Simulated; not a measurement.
# H4Au2Bi2, a composed functional: a self-consistent calculation at fixed positions

Program: an electronic-structure code (development build), plane waves with its own PAW datasets. The cell is a known structure type with other elements put in, at an estimated volume. It was generated, and needn't be a real material.

## Input

Lengths are in Å, energies in eV and positions fractional. Keys for the starting density, mixing and convergence are left out.

```yaml
crystal:
  lattice:
    - [1.738155, 3.01057, 0.0]
    - [-1.738155, 3.01057, 0.0]
    - [0.0, 0.0, 13.055941]
  atoms:
    - { symbol: H, position: [0.3333, 0.3334, 0.0841] }
    - { symbol: H, position: [0.6666, 0.6667, 0.5841] }
    - { symbol: H, position: [0.3333, 0.3334, 0.4159] }
    - { symbol: H, position: [0.6667, 0.6667, 0.9159] }
    - { symbol: Au, position: [0.3333, 0.3334, 0.25] }
    - { symbol: Au, position: [0.6666, 0.6667, 0.75] }
    - { symbol: Bi, position: [0.0, 0.0, 0.0] }
    - { symbol: Bi, position: [0.0, 0.0, 0.5] }
kpoints:
  mp_grid: { grid: [6, 6, 2], shift: [0.0, 0.0, 0.0] }
magnetization:
  spin_polarized: false
scf:
  occupations: { method: fermi_dirac, width: 0.0257 }
  lower_state_search: "off"
hamiltonian:
  pseudopotentials: { kind: paw }
  xc: { exchange: b88, correlation: pbe }
basis:
  ecutwfc: 420
```

## Result

- Free energy: -51321.0306 eV per cell, -6415.1288 eV per atom (its zero depends on the PAW datasets)
- Energy extrapolated to zero smearing: -51321.0279 eV per cell
- Valence electrons: 72
- k-points at the start of the run: 40
- Spin: not polarised

Electrons near each atom are the smooth valence density's integral over a sphere (radii in Å: H 0.66, Au 1.40, Bi 1.40). The spheres may overlap, only waves up to 11 Å⁻¹ are summed, and the values aren't ionic charges.

| Atom | Electrons |
|---|---|
| H 1 | 0.58 |
| H 2 | 0.58 |
| H 3 | 0.58 |
| H 4 | 0.58 |
| Au 5 | 17.57 |
| Au 6 | 17.57 |
| Bi 7 | 12.74 |
| Bi 8 | 12.74 |

Long-wave Fourier components of the smooth valence density, as its integral over the cell times exp(-iG·r), in electrons:

| h k l | d, Å | Re | Im |
|---|---|---|---|
| 0 0 2 | 6.528 | -6.93 | 0.00 |
| 0 0 4 | 3.264 | 40.8 | 0.00 |
| 0 1 0 | 3.011 | 2.69 | 0.00 |
| 1 0 0 | 3.011 | 2.69 | 0.00 |
| 1 1 0 | 3.011 | 2.70 | 0.00 |
| 0 1 1 | 2.934 | -21.0 | 0.01 |
| 0 1 -1 | 2.934 | 21.0 | -0.01 |
| 1 0 1 | 2.934 | -21.0 | -0.01 |
| 1 0 -1 | 2.934 | 21.0 | 0.01 |
| 1 1 1 | 2.934 | 21.0 | 0.00 |
| 1 1 -1 | 2.934 | -21.0 | 0.00 |
| 0 1 2 | 2.734 | 24.3 | 0.00 |
| 0 1 -2 | 2.734 | 24.3 | 0.00 |
| 1 0 2 | 2.734 | 24.3 | 0.00 |

This state isn't known to be the ground state.
